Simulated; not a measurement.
# Tl4Mo2O8, r2SCAN: a self-consistent calculation at fixed positions

Program: an electronic-structure code (development build), plane waves with its own PAW datasets. The cell matches entry 2009101 of the Crystallography Open Database, at 1.045 times its volume per atom.

## Input

Lengths are in Å, energies in eV and positions fractional. Keys for the starting density, mixing and convergence are left out.

```yaml
crystal:
  lattice:
    - [6.359331, 0.0, 0.0]
    - [-3.179665, 5.507347, 0.0]
    - [0.0, 0.0, 8.223692]
  atoms:
    - { symbol: Tl, position: [0.0, 0.0, 0.0] }
    - { symbol: Tl, position: [0.0, 0.0, 0.5] }
    - { symbol: Tl, position: [0.66667, 0.33333, 0.17374] }
    - { symbol: Tl, position: [0.33333, 0.66667, 0.82626] }
    - { symbol: Mo, position: [0.66667, 0.33333, 0.6878] }
    - { symbol: Mo, position: [0.33333, 0.66667, 0.3122] }
    - { symbol: O, position: [0.66667, 0.33333, 0.478] }
    - { symbol: O, position: [0.33333, 0.66667, 0.522] }
    - { symbol: O, position: [0.1852, 0.8148, 0.235] }
    - { symbol: O, position: [0.1852, 0.3704, 0.235] }
    - { symbol: O, position: [0.6296, 0.8148, 0.235] }
    - { symbol: O, position: [0.8148, 0.1852, 0.765] }
    - { symbol: O, position: [0.3704, 0.1852, 0.765] }
    - { symbol: O, position: [0.8148, 0.6296, 0.765] }
kpoints:
  mp_grid: { grid: [3, 3, 3], shift: [0.0, 0.0, 0.0] }
magnetization:
  spin_polarized: false
scf:
  occupations: { method: fermi_dirac, width: 0.0461 }
  lower_state_search: "off"
hamiltonian:
  pseudopotentials: { kind: paw }
  xc: r2scan
basis:
  ecutwfc: 500
```

## Result

- Free energy: -60320.4509 eV per cell, -4308.6036 eV per atom (its zero depends on the PAW datasets)
- Energy extrapolated to zero smearing: -60320.4509 eV per cell
- Valence electrons: 128
- k-points at the start of the run: 7
- Spin: not polarised

Electrons near each atom are the smooth valence density's integral over a sphere (radii in Å: Tl 1.40, Mo 1.40, O 0.95). The spheres may overlap, only waves up to 11 Å⁻¹ are summed, and the values aren't ionic charges.

| Atom | Electrons |
|---|---|
| Tl 1 | 11.12 |
| Tl 2 | 11.09 |
| Tl 3 | 11.09 |
| Tl 4 | 11.09 |
| Mo 5 | 14.73 |
| Mo 6 | 14.73 |
| O 7 | 5.78 |
| O 8 | 5.78 |
| O 9 | 5.75 |
| O 10 | 5.75 |
| O 11 | 5.75 |
| O 12 | 5.75 |
| O 13 | 5.75 |
| O 14 | 5.75 |

Long-wave Fourier components of the smooth valence density, as its integral over the cell times exp(-iG·r), in electrons:

| h k l | d, Å | Re | Im |
|---|---|---|---|
| 0 0 1 | 8.224 | -7.05 | 0.00 |
| 0 1 0 | 5.507 | -5.07 | 0.00 |
| 1 0 0 | 5.507 | -5.07 | 0.00 |
| 1 -1 0 | 5.507 | -5.07 | 0.00 |
| 0 1 1 | 4.576 | 17.4 | 0.00 |
| 0 1 -1 | 4.576 | -7.46 | 0.00 |
| 1 0 1 | 4.576 | -7.46 | 0.00 |
| 1 0 -1 | 4.576 | 17.4 | 0.00 |
| 1 -1 1 | 4.576 | 17.4 | 0.00 |
| 1 -1 -1 | 4.576 | -7.46 | 0.00 |
| 0 0 2 | 4.112 | -26.8 | 0.00 |
| 0 1 2 | 3.295 | 3.19 | 0.00 |
| 0 1 -2 | 3.295 | 36.2 | 0.00 |
| 1 0 2 | 3.295 | 36.2 | 0.00 |

This state isn't known to be the ground state.
